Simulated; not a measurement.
# Be4Cu4, a composed functional: a self-consistent calculation at fixed positions

Program: an electronic-structure code (development build), plane waves with its own PAW datasets. The cell is a crystal's, with a point defect. It was generated, and needn't be a real material.

## Input

Lengths are in Å, energies in eV and positions fractional. Keys for the starting density, mixing and convergence are left out.

```yaml
crystal:
  lattice:
    - [5.102359, -0.067208, -0.024007]
    - [-0.067208, 5.194825, 0.004159]
    - [-0.012004, 0.002079, 2.656977]
  atoms:
    - { symbol: Be, position: [0.012731, 0.999856, 0.089277] }
    - { symbol: Cu, position: [0.015099, 0.521274, 0.934066] }
    - { symbol: Be, position: [0.456517, 0.011792, 0.949629] }
    - { symbol: Be, position: [0.524912, 0.509357, 0.975278] }
    - { symbol: Cu, position: [0.221105, 0.222071, 0.519243] }
    - { symbol: Cu, position: [0.296143, 0.760535, 0.517275] }
    - { symbol: Cu, position: [0.719723, 0.244231, 0.495569] }
    - { symbol: Be, position: [0.777158, 0.754705, 0.557503] }
kpoints:
  mp_grid: { grid: [4, 4, 7], shift: [0.0, 0.5, 0.0] }
magnetization:
  spin_polarized: false
scf:
  occupations: { method: fermi_dirac }
  lower_state_search: "off"
hamiltonian:
  pseudopotentials: { kind: paw }
  xc: { exchange: b88, correlation: lyp }
basis:
  ecutwfc: 420
```

## Result

- Free energy: -26905.6645 eV per cell, -3363.2081 eV per atom (its zero depends on the PAW datasets)
- Energy extrapolated to zero smearing: -26905.6354 eV per cell
- Valence electrons: 84
- k-points at the start of the run: 56
- Spin: not polarised

Electrons near each atom are the smooth valence density's integral over a sphere (radii in Å: Be 1.31, Cu 1.40). The spheres may overlap, only waves up to 11 Å⁻¹ are summed, and the values aren't ionic charges.

| Atom | Electrons |
|---|---|
| Be 1 | 2.75 |
| Cu 2 | 19.42 |
| Be 3 | 3.04 |
| Be 4 | 2.47 |
| Cu 5 | 19.54 |
| Cu 6 | 19.53 |
| Cu 7 | 19.24 |
| Be 8 | 2.45 |

Long-wave Fourier components of the smooth valence density, as the integral over the cell of the density times exp(-iG·r), in electrons:

| h k l | d, Å | Re | Im |
|---|---|---|---|
| 0 1 0 | 5.194 | -10.9 | -13.3 |
| 1 0 0 | 5.101 | 11.0 | -17.0 |
| 1 -1 0 | 3.688 | -29.1 | -0.12 |
| 1 1 0 | 3.593 | 0.01 | -4.19 |
| 0 0 1 | 2.657 | -27.6 | 8.50 |
| 0 2 0 | 2.597 | -25.7 | -7.60 |
| 2 0 0 | 2.550 | -22.3 | -4.75 |
| 0 1 1 | 2.367 | -16.0 | 9.02 |
| 1 0 -1 | 2.365 | 11.5 | 5.94 |
| 0 1 -1 | 2.364 | -13.9 | 18.8 |
| 1 0 1 | 2.348 | 18.6 | 15.4 |
| 1 -2 0 | 2.339 | 17.9 | 14.3 |
| 2 -1 0 | 2.313 | 0.58 | -12.2 |
| 1 2 0 | 2.290 | 13.5 | 5.40 |

This state isn't known to be the ground state.
